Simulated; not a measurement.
# Sm2Cs2Se6Mg2, r2SCAN: a self-consistent calculation at fixed positions

Program: an electronic-structure code (development build), plane waves with its own PAW datasets. The cell is a known structure type with other elements put in, then strained and with its atoms displaced. It was generated, and needn't be a real material.

## Input

Lengths are in Å, energies in eV and positions fractional. Keys for the starting density, mixing and convergence are left out.

```yaml
crystal:
  lattice:
    - [4.246262, 0.00493, -0.008156]
    - [2.113871, -7.95902, 0.033314]
    - [0.021592, 0.052704, -10.933245]
  atoms:
    - { symbol: Sm, position: [0.012866, 0.989006, 0.00514] }
    - { symbol: Sm, position: [0.968443, 0.00419, 0.499503] }
    - { symbol: Cs, position: [0.720403, 0.511439, 0.752153] }
    - { symbol: Cs, position: [0.244238, 0.490345, 0.259592] }
    - { symbol: Se, position: [0.371807, 0.239791, 0.949495] }
    - { symbol: Se, position: [0.627973, 0.751433, 0.429573] }
    - { symbol: Se, position: [0.613013, 0.75234, 0.05876] }
    - { symbol: Se, position: [0.366046, 0.236691, 0.575181] }
    - { symbol: Se, position: [0.060745, 0.906178, 0.757536] }
    - { symbol: Se, position: [0.953232, 0.108293, 0.238937] }
    - { symbol: Mg, position: [0.450381, 0.081539, 0.755834] }
    - { symbol: Mg, position: [0.534473, 0.907547, 0.256982] }
kpoints:
  mp_grid: { grid: [5, 3, 2], shift: [0.5, 0.0, 0.0] }
magnetization:
  spin_polarized: false
scf:
  occupations: { method: gaussian, width: 0.0229 }
  lower_state_search: standard
hamiltonian:
  pseudopotentials: { kind: paw }
  xc: r2scan
basis:
  ecutwfc: 500
```

## Result

- Free energy: -64619.6651 eV per cell, -5384.9721 eV per atom (its zero depends on the PAW datasets)
- Energy extrapolated to zero smearing: -64619.6617 eV per cell
- Valence electrons: 166
- k-points at the start of the run: 16
- Spin: not polarised

Electrons near each atom are the smooth valence density's integral over a sphere (radii in Å: Sm 1.40, Cs 1.40, Se 1.40, Mg 1.40). The spheres may overlap, only waves up to 11 Å⁻¹ are summed, and the values aren't ionic charges.

| Atom | Electrons |
|---|---|
| Sm 1 | 13.67 |
| Sm 2 | 13.61 |
| Cs 3 | 6.69 |
| Cs 4 | 6.69 |
| Se 5 | 15.09 |
| Se 6 | 15.20 |
| Se 7 | 15.13 |
| Se 8 | 15.19 |
| Se 9 | 15.24 |
| Se 10 | 15.19 |
| Mg 11 | 9.32 |
| Mg 12 | 9.28 |

Long-wave Fourier components of the smooth valence density, as its integral over the cell times exp(-iG·r), in electrons:

| h k l | d, Å | Re | Im |
|---|---|---|---|
| 0 0 1 | 10.933 | 2.76 | -0.84 |
| 0 1 0 | 7.961 | 56.3 | 0.19 |
| 0 1 -1 | 6.465 | -12.5 | -1.18 |
| 0 1 1 | 6.407 | 15.4 | 1.57 |
| 0 0 2 | 5.466 | 7.07 | -0.72 |
| 0 1 -2 | 4.527 | 6.13 | 1.84 |
| 0 1 2 | 4.487 | -6.37 | -0.47 |
| 1 0 0 | 4.105 | -6.42 | -1.86 |
| 1 1 0 | 4.101 | -7.00 | -4.17 |
| 0 2 0 | 3.981 | -5.45 | -2.54 |
| 1 0 1 | 3.851 | 17.3 | -4.41 |
| 1 1 1 | 3.841 | -14.0 | -2.06 |
| 1 1 -1 | 3.838 | 17.8 | -2.54 |
| 1 0 -1 | 3.835 | -17.7 | -2.69 |

This state isn't known to be the ground state.
